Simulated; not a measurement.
# KCl, a composed functional: a self-consistent calculation at fixed positions

Program: an electronic-structure code (development build), plane waves with its own PAW datasets. The cell matches entry 9008651 of the Crystallography Open Database, at 1.002 times its volume per atom.

## Input

Lengths are in Å, energies in eV and positions fractional. Keys for the starting density, mixing and convergence are left out.

```yaml
crystal:
  lattice:
    - [0.0, 3.14889484, 3.14889484]
    - [3.14889484, 0.0, 3.14889484]
    - [3.14889484, 3.14889484, 0.0]
  atoms:
    - { symbol: K, position: [0.0, 0.0, 0.0] }
    - { symbol: Cl, position: [0.5, 0.5, 0.5] }
kpoints:
  mp_grid: { grid: [5, 5, 5], shift: [0.0, 0.0, 0.0] }
magnetization:
  spin_polarized: false
scf:
  occupations: { method: fermi_dirac }
  lower_state_search: "off"
hamiltonian:
  pseudopotentials: { kind: paw }
  xc:
    exchange: { pbe: { weight: 1.0, kappa: 0.71, mu: 0.169 } }
    correlation: lda
basis:
  ecutwfc: 420
```

## Result

- Free energy: -2635.0396 eV per cell, -1317.5198 eV per atom (its zero depends on the PAW datasets)
- Energy extrapolated to zero smearing: -2635.0396 eV per cell
- Valence electrons: 16
- k-points at the start of the run: 10
- Spin: not polarised

Electrons near each atom are the smooth valence density's integral over a sphere (radii in Å: K 1.40, Cl 1.28). The spheres may overlap, only waves up to 11 Å⁻¹ are summed, and the values aren't ionic charges.

| Atom | Electrons |
|---|---|
| K 1 | 7.83 |
| Cl 2 | 6.25 |

Long-wave Fourier components of the smooth valence density, as its integral over the cell times exp(-iG·r), in electrons:

| h k l | d, Å | Re | Im |
|---|---|---|---|
| 0 0 1 | 3.636 | 1.36 | 0.00 |
| 0 1 0 | 3.636 | 1.36 | 0.00 |
| 1 0 0 | 3.636 | 1.36 | 0.00 |
| 1 1 1 | 3.636 | 1.36 | 0.00 |
| 0 1 1 | 3.149 | 9.13 | 0.00 |
| 1 0 1 | 3.149 | 9.13 | 0.00 |
| 1 1 0 | 3.149 | 9.13 | 0.00 |
| 0 1 -1 | 2.227 | 5.48 | 0.00 |
| 1 0 -1 | 2.227 | 5.48 | 0.00 |
| 1 1 2 | 2.227 | 5.48 | 0.00 |
| 1 2 1 | 2.227 | 5.48 | 0.00 |
| 1 -1 0 | 2.227 | 5.48 | 0.00 |
| 2 1 1 | 2.227 | 5.48 | 0.00 |
| 1 1 -1 | 1.899 | 1.55 | 0.00 |

This state isn't known to be the ground state.
